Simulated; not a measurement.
# Cd6PdZn, PBE: a self-consistent calculation at fixed positions

Program: an electronic-structure code (development build), plane waves with its own PAW datasets. The cell is a known structure type with other elements put in, then strained and with its atoms displaced. It was generated, and needn't be a real material.

## Input

Lengths are in Å, energies in eV and positions fractional. Keys for the starting density, mixing and convergence are left out.

```yaml
crystal:
  lattice:
    - [3.046803, 5.353747, 0.013642]
    - [-3.064723, 5.364093, 0.041416]
    - [-0.019631, -3.543309, 5.547726]
  atoms:
    - { symbol: Cd, position: [0.264436, 0.618603, 0.774352] }
    - { symbol: Cd, position: [0.914728, 0.234341, 0.767968] }
    - { symbol: Cd, position: [0.617387, 0.911469, 0.776854] }
    - { symbol: Cd, position: [0.770906, 0.35937, 0.225415] }
    - { symbol: Cd, position: [0.095153, 0.753321, 0.226363] }
    - { symbol: Cd, position: [0.361083, 0.102546, 0.219577] }
    - { symbol: Pd, position: [0.012603, 0.977225, 0.984034] }
    - { symbol: Zn, position: [0.507915, 0.499797, 0.490017] }
kpoints:
  mp_grid: { grid: [4, 4, 3], shift: [0.5, 0.5, 0.0] }
magnetization:
  spin_polarized: false
scf:
  occupations: { method: gaussian, width: 0.0226 }
  lower_state_search: "off"
hamiltonian:
  pseudopotentials: { kind: paw }
  xc: pbe
basis:
  ecutwfc: 420
```

## Result

- Free energy: -59812.6280 eV per cell, -7476.5785 eV per atom (its zero depends on the PAW datasets)
- Energy extrapolated to zero smearing: -59812.6274 eV per cell
- Valence electrons: 150
- k-points at the start of the run: 24
- Spin: not polarised

Electrons near each atom are the smooth valence density's integral over a sphere (radii in Å: Cd 1.40, Pd 1.40, Zn 1.40). The spheres may overlap, only waves up to 11 Å⁻¹ are summed, and the values aren't ionic charges.

| Atom | Electrons |
|---|---|
| Cd 1 | 19.02 |
| Cd 2 | 18.96 |
| Cd 3 | 18.91 |
| Cd 4 | 18.92 |
| Cd 5 | 18.95 |
| Cd 6 | 18.99 |
| Pd 7 | 18.55 |
| Zn 8 | 11.59 |

Long-wave Fourier components of the smooth valence density, as its integral over the cell times exp(-iG·r), in electrons:

| h k l | d, Å | Re | Im |
|---|---|---|---|
| 0 0 1 | 5.566 | 21.2 | 1.07 |
| 1 1 -1 | 5.087 | 8.40 | -0.30 |
| 0 1 0 | 5.085 | 11.6 | -0.60 |
| 1 0 0 | 5.049 | 10.8 | -3.27 |
| 1 1 0 | 4.531 | 35.4 | -1.14 |
| 1 0 -1 | 4.481 | 32.6 | -0.11 |
| 0 1 -1 | 4.458 | 35.7 | -0.56 |
| 0 1 1 | 3.304 | 14.3 | 3.93 |
| 1 1 -2 | 3.277 | 13.8 | -2.00 |
| 1 0 1 | 3.275 | 13.7 | -4.43 |
| 1 2 -1 | 3.089 | -17.7 | 0.14 |
| 2 1 -1 | 3.080 | -22.2 | -1.65 |
| 1 -1 0 | 3.056 | -17.4 | 0.99 |
| 1 1 1 | 2.847 | 0.85 | 2.55 |

This state isn't known to be the ground state.
